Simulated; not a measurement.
# ScMn4Al8, a composed functional +U: a self-consistent calculation at fixed positions

Program: an electronic-structure code (development build), plane waves with its own PAW datasets. The cell is a slab in vacuum. It was generated, and needn't be a real material.

## Input

Lengths are in Å, energies in eV and positions fractional. Keys for the starting density, mixing and convergence are left out.

```yaml
crystal:
  lattice:
    - [6.679343, 0.0, 0.0]
    - [-1.064068, -6.337356, 0.0]
    - [0.0, 0.0, 17.00383]
  atoms:
    - { symbol: Sc, position: [0.791315, 0.193992, 0.211581] }
    - { symbol: Mn, position: [0.373729, 0.139281, 0.095077], spin: 4.5 }
    - { symbol: Mn, position: [0.883144, 0.553039, 0.090484], spin: -4.5 }
    - { symbol: Mn, position: [0.277907, 0.199884, 0.224278], spin: 4.5 }
    - { symbol: Mn, position: [0.753813, 0.707341, 0.221701], spin: -4.5 }
    - { symbol: Al, position: [0.677819, 0.855093, 0.080852] }
    - { symbol: Al, position: [0.750898, 0.28649, 0.005686] }
    - { symbol: Al, position: [0.123641, 0.268039, 0.084634] }
    - { symbol: Al, position: [0.061382, 0.904647, 0.142821] }
    - { symbol: Al, position: [0.126262, 0.515575, 0.211836] }
    - { symbol: Al, position: [0.253791, 0.703118, 0.060664] }
    - { symbol: Al, position: [0.424997, 0.832683, 0.208467] }
    - { symbol: Al, position: [0.528258, 0.445574, 0.127729] }
kpoints:
  mp_grid: { grid: [3, 3, 1], shift: [0.5, 0.0, 0.0] }
magnetization:
  spin_polarized: true
scf:
  occupations: { method: fermi_dirac, width: 0.0447 }
hamiltonian:
  pseudopotentials: { kind: paw }
  xc: { exchange: pbe, correlation: vwn5 }
  hubbard:
    sites: [{ species: Mn, l: d, u: 2.98, j: 0.58 }]
    projectors: all-electron-ortho-atomic
basis:
  ecutwfc: 420
```

## Result

- Free energy: -22254.2421 eV per cell, -1711.8648 eV per atom (its zero depends on the PAW datasets)
- Energy extrapolated to zero smearing: -22254.2183 eV per cell
- Valence electrons: 95
- k-points at the start of the run: 5
- Spin: collinear
- Total spin moment of the cell: about -0.4 μB

Electrons near each atom are the smooth valence density's integral over a sphere (radii in Å: Sc 1.40, Mn 1.40, Al 1.40). The spheres may overlap, only waves up to 11 Å⁻¹ are summed, and the values aren't ionic charges. The spin moments are the program's own, from other spheres that don't overlap.

| Atom | Electrons | Spin moment, μB |
|---|---|---|
| Sc 1 | 9.46 | 0.03 |
| Mn 2 | 15.03 | 2.31 |
| Mn 3 | 14.74 | -2.91 |
| Mn 4 | 14.39 | 3.56 |
| Mn 5 | 14.21 | -3.86 |
| Al 6 | 2.11 | 0.03 |
| Al 7 | 1.96 | 0.02 |
| Al 8 | 2.79 | -0.01 |
| Al 9 | 2.53 | 0.00 |
| Al 10 | 2.26 | -0.01 |
| Al 11 | 2.13 | 0.03 |
| Al 12 | 2.23 | 0.01 |
| Al 13 | 2.59 | -0.01 |

Long-wave Fourier components of the smooth valence density, as its integral over the cell times exp(-iG·r), in electrons:

| h k l | d, Å | Re | Im |
|---|---|---|---|
| 0 0 1 | 17.004 | 48.0 | -69.7 |
| 0 0 2 | 8.502 | -22.7 | -53.8 |
| 1 0 0 | 6.587 | 0.97 | 6.09 |
| 0 1 0 | 6.337 | -1.64 | -12.6 |
| 1 0 1 | 6.142 | 6.00 | 1.43 |
| 1 0 -1 | 6.142 | -4.06 | 2.12 |
| 0 1 1 | 5.938 | -12.4 | -7.42 |
| 0 1 -1 | 5.938 | 5.66 | -5.67 |
| 0 0 3 | 5.668 | -27.2 | -1.56 |
| 1 0 2 | 5.207 | 2.34 | -5.36 |
| 1 0 -2 | 5.207 | -0.90 | -3.78 |
| 0 1 2 | 5.081 | -12.3 | 5.20 |
| 0 1 -2 | 5.081 | 2.04 | 0.91 |
| 1 -1 0 | 4.999 | 10.0 | -26.4 |

A later search on this cell and these settings reached a state 11 meV per atom lower, so the state above isn't the ground state.
